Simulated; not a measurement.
# CsP3Zn4, PBE: a self-consistent calculation at fixed positions

Program: an electronic-structure code (development build), plane waves with its own PAW datasets. The cell is strained, with displaced atoms. It was generated, and needn't be a real material.

## Input

Lengths are in Å, energies in eV and positions fractional. Keys for the starting density, mixing and convergence are left out.

```yaml
crystal:
  lattice:
    - [3.997803, 0.085114, -0.106554]
    - [0.085114, 4.049762, -0.061833]
    - [-0.269498, -0.156389, 10.319157]
  atoms:
    - { symbol: Cs, position: [0.011831, 0.011027, 0.483839] }
    - { symbol: P, position: [0.489866, 0.435376, 0.266962] }
    - { symbol: P, position: [0.51135, 0.490355, 0.705369] }
    - { symbol: P, position: [0.973282, 0.999365, 0.996815] }
    - { symbol: Zn, position: [0.07012, 0.551951, 0.176117] }
    - { symbol: Zn, position: [0.489782, 0.028756, 0.168601] }
    - { symbol: Zn, position: [0.967779, 0.480446, 0.845669] }
    - { symbol: Zn, position: [0.494791, 0.000924, 0.816983] }
kpoints:
  mp_grid: { grid: [5, 5, 2], shift: [0.0, 0.5, 0.5] }
magnetization:
  spin_polarized: false
scf:
  occupations: { method: fermi_dirac }
  lower_state_search: "off"
hamiltonian:
  pseudopotentials: { kind: paw }
  xc: pbe
basis:
  ecutwfc: 420
```

## Result

- Free energy: -21213.4484 eV per cell, -2651.6811 eV per atom (its zero depends on the PAW datasets)
- Energy extrapolated to zero smearing: -21213.4388 eV per cell
- Valence electrons: 72
- k-points at the start of the run: 25
- Spin: not polarised

Electrons near each atom are the smooth valence density's integral over a sphere (radii in Å: Cs 1.40, P 1.39, Zn 1.40). The spheres may overlap, only waves up to 11 Å⁻¹ are summed, and the values aren't ionic charges.

| Atom | Electrons |
|---|---|
| Cs 1 | 6.71 |
| P 2 | 5.45 |
| P 3 | 4.63 |
| P 4 | 4.52 |
| Zn 5 | 11.71 |
| Zn 6 | 11.77 |
| Zn 7 | 11.35 |
| Zn 8 | 11.36 |

Long-wave Fourier components of the smooth valence density, as its integral over the cell times exp(-iG·r), in electrons:

| h k l | d, Å | Re | Im |
|---|---|---|---|
| 0 0 1 | 10.305 | 16.9 | -1.18 |
| 0 0 2 | 5.152 | -19.5 | 0.45 |
| 0 1 0 | 4.046 | 2.26 | -1.60 |
| 1 0 0 | 3.991 | 0.46 | -2.96 |
| 0 1 -1 | 3.803 | -2.70 | 0.05 |
| 1 0 -1 | 3.788 | 5.79 | 0.25 |
| 0 1 1 | 3.730 | -0.23 | 0.62 |
| 1 0 1 | 3.659 | -5.74 | -1.04 |
| 0 0 3 | 3.435 | -33.8 | 0.95 |
| 1 0 -2 | 3.237 | 16.6 | -1.83 |
| 0 1 -2 | 3.227 | 4.90 | 1.14 |
| 0 1 2 | 3.139 | 8.50 | -0.59 |
| 1 0 2 | 3.079 | 6.27 | 6.01 |
| 1 1 0 | 2.901 | -22.5 | 4.56 |

This state isn't known to be the ground state.
